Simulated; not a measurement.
# SrAs4Rh6, a composed functional +U: a self-consistent calculation at fixed positions

Program: an electronic-structure code (development build), plane waves with its own PAW datasets. The cell is disordered. It was generated, and needn't be a real material.

## Input

Lengths are in Å, energies in eV and positions fractional. Keys for the starting density, mixing and convergence are left out.

```yaml
crystal:
  lattice:
    - [6.30863, -0.398037, 0.289974]
    - [-0.534573, 4.755399, -0.399578]
    - [-0.318937, -0.563219, 5.96123]
  atoms:
    - { symbol: Sr, position: [0.664099, 0.016348, 0.927952] }
    - { symbol: As, position: [0.883019, 0.696427, 0.151987] }
    - { symbol: As, position: [0.616754, 0.405632, 0.304549] }
    - { symbol: As, position: [0.391216, 0.577348, 0.660979] }
    - { symbol: Rh, position: [0.955379, 0.237345, 0.309327] }
    - { symbol: Rh, position: [0.764242, 0.486883, 0.687103] }
    - { symbol: Rh, position: [0.290631, 0.592144, 0.270487] }
    - { symbol: As, position: [0.305554, 0.108255, 0.359913] }
    - { symbol: Rh, position: [0.206221, 0.854701, 0.955339] }
    - { symbol: Rh, position: [0.63445, 0.916113, 0.442381] }
    - { symbol: Rh, position: [0.021929, 0.922387, 0.595267] }
kpoints:
  mp_grid: { grid: [3, 4, 3], shift: [0.0, 0.0, 0.5] }
magnetization:
  spin_polarized: false
scf:
  occupations: { method: fermi_dirac }
  lower_state_search: "off"
hamiltonian:
  pseudopotentials: { kind: paw }
  xc: { exchange: { rpbe: 0.71, rpw86: 0.29 }, correlation: lyp }
  hubbard:
    projectors: all-electron-ortho-atomic
    sites: [{ species: Rh, l: d, u_eff: 2.08 }]
basis:
  ecutwfc: 420
```

## Result

- Free energy: -61532.0202 eV per cell, -5593.8200 eV per atom (its zero depends on the PAW datasets)
- Energy extrapolated to zero smearing: -61531.9028 eV per cell
- Valence electrons: 172
- k-points at the start of the run: 19
- Spin: not polarised

Electrons near each atom are the smooth valence density's integral over a sphere (radii in Å: Sr 1.40, As 1.40, Rh 1.40). The spheres may overlap, only waves up to 11 Å⁻¹ are summed, and the values aren't ionic charges.

| Atom | Electrons |
|---|---|
| Sr 1 | 8.45 |
| As 2 | 14.52 |
| As 3 | 15.03 |
| As 4 | 14.40 |
| Rh 5 | 16.75 |
| Rh 6 | 16.50 |
| Rh 7 | 16.78 |
| As 8 | 14.81 |
| Rh 9 | 16.53 |
| Rh 10 | 16.81 |
| Rh 11 | 16.48 |

Eigenvalues of the Hubbard occupation matrices (for one spin):

- Rh 5 4d: 0.78 0.81 0.83 0.91 0.95
- Rh 6 4d: 0.75 0.82 0.90 0.91 0.94
- Rh 7 4d: 0.77 0.80 0.84 0.91 0.92
- Rh 9 4d: 0.76 0.82 0.89 0.91 0.92
- Rh 10 4d: 0.79 0.82 0.85 0.88 0.94
- Rh 11 4d: 0.75 0.79 0.88 0.90 0.93

Long-wave Fourier components of the smooth valence density, as its integral over the cell times exp(-iG·r), in electrons:

| h k l | d, Å | Re | Im |
|---|---|---|---|
| 1 0 0 | 6.224 | 2.05 | 3.11 |
| 0 0 1 | 5.906 | -30.2 | -26.5 |
| 0 1 0 | 4.655 | -0.40 | 19.2 |
| 1 0 -1 | 4.356 | 13.1 | -5.99 |
| 1 0 1 | 4.216 | 4.69 | -7.84 |
| 1 -1 0 | 4.098 | 3.28 | -10.5 |
| 0 1 -1 | 4.008 | 15.1 | 11.0 |
| 1 -1 1 | 3.594 | -9.22 | -10.9 |
| 1 1 0 | 3.442 | 24.2 | -6.67 |
| 0 1 1 | 3.383 | -14.2 | 13.1 |
| 1 1 -1 | 3.183 | -4.75 | -6.47 |
| 1 -1 -1 | 3.178 | -21.9 | -13.9 |
| 2 0 0 | 3.112 | -17.4 | 5.78 |
| 0 0 2 | 2.953 | -19.0 | 6.43 |

This state isn't known to be the ground state.
